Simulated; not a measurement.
# Li2KSe6, r2SCAN: a self-consistent calculation at fixed positions

Program: an electronic-structure code (development build), plane waves with its own PAW datasets. The cell is a known structure type with other elements put in, then strained and with its atoms displaced. It was generated, and needn't be a real material.

## Input

Lengths are in Å, energies in eV and positions fractional. Keys for the starting density, mixing and convergence are left out.

```yaml
crystal:
  lattice:
    - [0.065298, 5.512472, 0.119047]
    - [3.734449, 0.047684, -0.019377]
    - [1.951633, 2.547856, -10.229517]
  atoms:
    - { symbol: Li, position: [0.333619, 0.830874, 0.357617] }
    - { symbol: Li, position: [0.672648, 0.158493, 0.629969] }
    - { symbol: K, position: [0.994685, 0.998202, 0.002126] }
    - { symbol: Se, position: [0.227533, 0.216828, 0.552233] }
    - { symbol: Se, position: [0.776478, 0.755512, 0.455872] }
    - { symbol: Se, position: [0.642019, 0.432532, 0.204569] }
    - { symbol: Se, position: [0.141398, 0.395507, 0.210804] }
    - { symbol: Se, position: [0.365674, 0.597821, 0.793217] }
    - { symbol: Se, position: [0.847439, 0.60823, 0.789101] }
kpoints:
  mp_grid: { grid: [4, 5, 2], shift: [0.5, 0.0, 0.5] }
magnetization:
  spin_polarized: false
scf:
  occupations: { method: fermi_dirac }
  lower_state_search: "off"
hamiltonian:
  pseudopotentials: { kind: paw }
  xc: r2scan
basis:
  ecutwfc: 500
```

## Result

- Free energy: -34823.4865 eV per cell, -3869.2763 eV per atom (its zero depends on the PAW datasets)
- Energy extrapolated to zero smearing: -34823.3417 eV per cell
- Valence electrons: 111
- k-points at the start of the run: 20
- Spin: not polarised

Electrons near each atom are the smooth valence density's integral over a sphere (radii in Å: Li 1.40, K 1.40, Se 1.40). The spheres may overlap, only waves up to 11 Å⁻¹ are summed, and the values aren't ionic charges.

| Atom | Electrons |
|---|---|
| Li 1 | 2.64 |
| Li 2 | 2.73 |
| K 3 | 7.93 |
| Se 4 | 14.68 |
| Se 5 | 14.70 |
| Se 6 | 14.79 |
| Se 7 | 14.79 |
| Se 8 | 14.77 |
| Se 9 | 14.79 |

Long-wave Fourier components of the smooth valence density, as its integral over the cell times exp(-iG·r), in electrons:

| h k l | d, Å | Re | Im |
|---|---|---|---|
| 0 0 1 | 10.271 | -8.70 | 0.54 |
| 1 0 0 | 5.379 | 7.90 | 1.29 |
| 1 0 1 | 5.261 | 7.62 | -0.94 |
| 0 0 2 | 5.136 | -18.6 | -1.75 |
| 1 0 -1 | 4.388 | -0.45 | 1.48 |
| 1 0 2 | 4.201 | 0.31 | -0.08 |
| 0 1 1 | 3.680 | -25.0 | 2.12 |
| 0 1 0 | 3.666 | -29.0 | 2.61 |
| 0 0 3 | 3.424 | -38.6 | 0.90 |
| 1 0 -2 | 3.365 | 18.2 | 1.01 |
| 0 1 2 | 3.293 | 11.2 | -1.82 |
| 0 1 -1 | 3.263 | 7.00 | -1.54 |
| 1 0 3 | 3.225 | 20.9 | -1.61 |
| 1 1 1 | 3.127 | 22.5 | 1.22 |

This state isn't known to be the ground state.
